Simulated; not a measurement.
# Ag2Sb2Na2, PBE: a self-consistent calculation at fixed positions

Program: an electronic-structure code (development build), plane waves with its own PAW datasets. The cell is a known structure type with other elements put in, at an estimated volume. It was generated, and needn't be a real material.

## Input

Lengths are in Å, energies in eV and positions fractional. Keys for the starting density, mixing and convergence are left out.

```yaml
crystal:
  lattice:
    - [4.294701, 0.0, 0.0]
    - [0.0, 4.294701, 0.0]
    - [0.0, 0.0, 7.211678]
  atoms:
    - { symbol: Ag, position: [0.0, 0.0, 0.0] }
    - { symbol: Ag, position: [0.5, 0.5, 0.0] }
    - { symbol: Sb, position: [0.0, 0.5, 0.2158] }
    - { symbol: Sb, position: [0.5, 0.0, 0.7842] }
    - { symbol: Na, position: [0.0, 0.5, 0.6579] }
    - { symbol: Na, position: [0.5, 0.0, 0.3421] }
kpoints:
  mp_grid: { grid: [4, 4, 3], shift: [0.5, 0.5, 0.5] }
magnetization:
  spin_polarized: false
scf:
  occupations: { method: fermi_dirac, width: 0.1107 }
  lower_state_search: "off"
hamiltonian:
  pseudopotentials: { kind: paw }
  xc: pbe
basis:
  ecutwfc: 420
```

## Result

- Free energy: -31123.2978 eV per cell, -5187.2163 eV per atom (its zero depends on the PAW datasets)
- Energy extrapolated to zero smearing: -31123.2551 eV per cell
- Valence electrons: 86
- k-points at the start of the run: 6
- Spin: not polarised

Electrons near each atom are the smooth valence density's integral over a sphere (radii in Å: Ag 1.40, Sb 1.40, Na 1.40). The spheres may overlap, only waves up to 11 Å⁻¹ are summed, and the values aren't ionic charges.

| Atom | Electrons |
|---|---|
| Ag 1 | 18.33 |
| Ag 2 | 18.33 |
| Sb 3 | 13.30 |
| Sb 4 | 13.30 |
| Na 5 | 8.31 |
| Na 6 | 8.31 |

Long-wave Fourier components of the smooth valence density, as its integral over the cell times exp(-iG·r), in electrons:

| h k l | d, Å | Re | Im |
|---|---|---|---|
| 0 0 1 | 7.212 | 31.7 | 0.00 |
| 0 1 1 | 3.690 | 0.00 | 8.25 |
| 0 1 -1 | 3.690 | 0.00 | -8.25 |
| 1 0 1 | 3.690 | 0.00 | -8.25 |
| 1 0 -1 | 3.690 | 0.00 | 8.25 |
| 0 0 2 | 3.606 | 4.03 | 0.00 |
| 1 1 0 | 3.037 | -5.90 | 0.00 |
| 1 -1 0 | 3.037 | -5.90 | 0.00 |
| 1 1 1 | 2.799 | 27.4 | 0.00 |
| 1 1 -1 | 2.799 | 27.4 | 0.00 |
| 1 -1 1 | 2.799 | 27.4 | 0.00 |
| 1 -1 -1 | 2.799 | 27.4 | 0.00 |
| 0 1 2 | 2.761 | 0.00 | 18.5 |
| 0 1 -2 | 2.761 | 0.00 | -18.5 |

This state isn't known to be the ground state.
